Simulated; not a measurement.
# Cu4S6Sn2, r2SCAN: a self-consistent calculation at fixed positions

Program: an electronic-structure code (development build), plane waves with its own PAW datasets. The cell is strained, with displaced atoms. It was generated, and needn't be a real material.

## Input

Lengths are in Å, energies in eV and positions fractional. Keys for the starting density, mixing and convergence are left out.

```yaml
crystal:
  lattice:
    - [6.810923, 0.064239, -0.003122]
    - [3.349763, -5.879055, -0.079395]
    - [2.268235, -0.063464, -6.553901]
  atoms:
    - { symbol: Cu, position: [0.23288, 0.479465, 0.503072] }
    - { symbol: Cu, position: [0.757353, 0.524552, 0.975827] }
    - { symbol: Cu, position: [0.420009, 0.134045, 0.009451] }
    - { symbol: Cu, position: [0.580001, 0.856605, 0.523006] }
    - { symbol: S, position: [0.782137, 0.167244, 0.88583] }
    - { symbol: S, position: [0.885111, 0.868965, 0.390904] }
    - { symbol: S, position: [0.590118, 0.525896, 0.396431] }
    - { symbol: S, position: [0.130492, 0.457965, 0.874948] }
    - { symbol: S, position: [0.486687, 0.821164, 0.876468] }
    - { symbol: S, position: [0.284349, 0.192669, 0.382688] }
    - { symbol: Sn, position: [0.10026, 0.846091, 0.993988] }
    - { symbol: Sn, position: [0.889884, 0.161552, 0.522504] }
kpoints:
  mp_grid: { grid: [3, 3, 3], shift: [0.5, 0.5, 0.5] }
magnetization:
  spin_polarized: false
scf:
  occupations: { method: gaussian, width: 0.0374 }
  lower_state_search: "off"
hamiltonian:
  pseudopotentials: { kind: paw }
  xc: r2scan
basis:
  ecutwfc: 500
```

## Result

- Free energy: -44040.0291 eV per cell, -3670.0024 eV per atom (its zero depends on the PAW datasets)
- Energy extrapolated to zero smearing: -44040.0291 eV per cell
- Valence electrons: 140
- k-points at the start of the run: 14
- Spin: not polarised

Electrons near each atom are the smooth valence density's integral over a sphere (radii in Å: Cu 1.40, S 1.32, Sn 1.40). The spheres may overlap, only waves up to 11 Å⁻¹ are summed, and the values aren't ionic charges.

| Atom | Electrons |
|---|---|
| Cu 1 | 18.62 |
| Cu 2 | 18.64 |
| Cu 3 | 18.51 |
| Cu 4 | 18.82 |
| S 5 | 5.45 |
| S 6 | 5.60 |
| S 7 | 5.26 |
| S 8 | 5.31 |
| S 9 | 5.55 |
| S 10 | 5.45 |
| Sn 11 | 12.16 |
| Sn 12 | 12.27 |

Long-wave Fourier components of the smooth valence density, as its integral over the cell times exp(-iG·r), in electrons:

| h k l | d, Å | Re | Im |
|---|---|---|---|
| 0 0 1 | 6.551 | -0.71 | 7.41 |
| 0 1 0 | 5.909 | 0.47 | -0.54 |
| 1 0 0 | 5.714 | -11.8 | 2.41 |
| 1 1 0 | 5.589 | -20.7 | -0.54 |
| 1 0 1 | 5.061 | -4.41 | 4.63 |
| 1 1 1 | 5.058 | 4.78 | -14.8 |
| 0 1 1 | 4.446 | -0.30 | -5.49 |
| 0 1 -1 | 4.332 | 3.40 | -2.58 |
| 1 0 -1 | 3.812 | 4.16 | 3.75 |
| 1 1 -1 | 3.739 | -4.21 | -13.7 |
| 1 -1 0 | 3.400 | -2.15 | 4.51 |
| 2 1 1 | 3.355 | 2.19 | -3.50 |
| 1 2 0 | 3.321 | 6.87 | 1.53 |
| 1 1 2 | 3.284 | -14.6 | 2.05 |

This state isn't known to be the ground state.
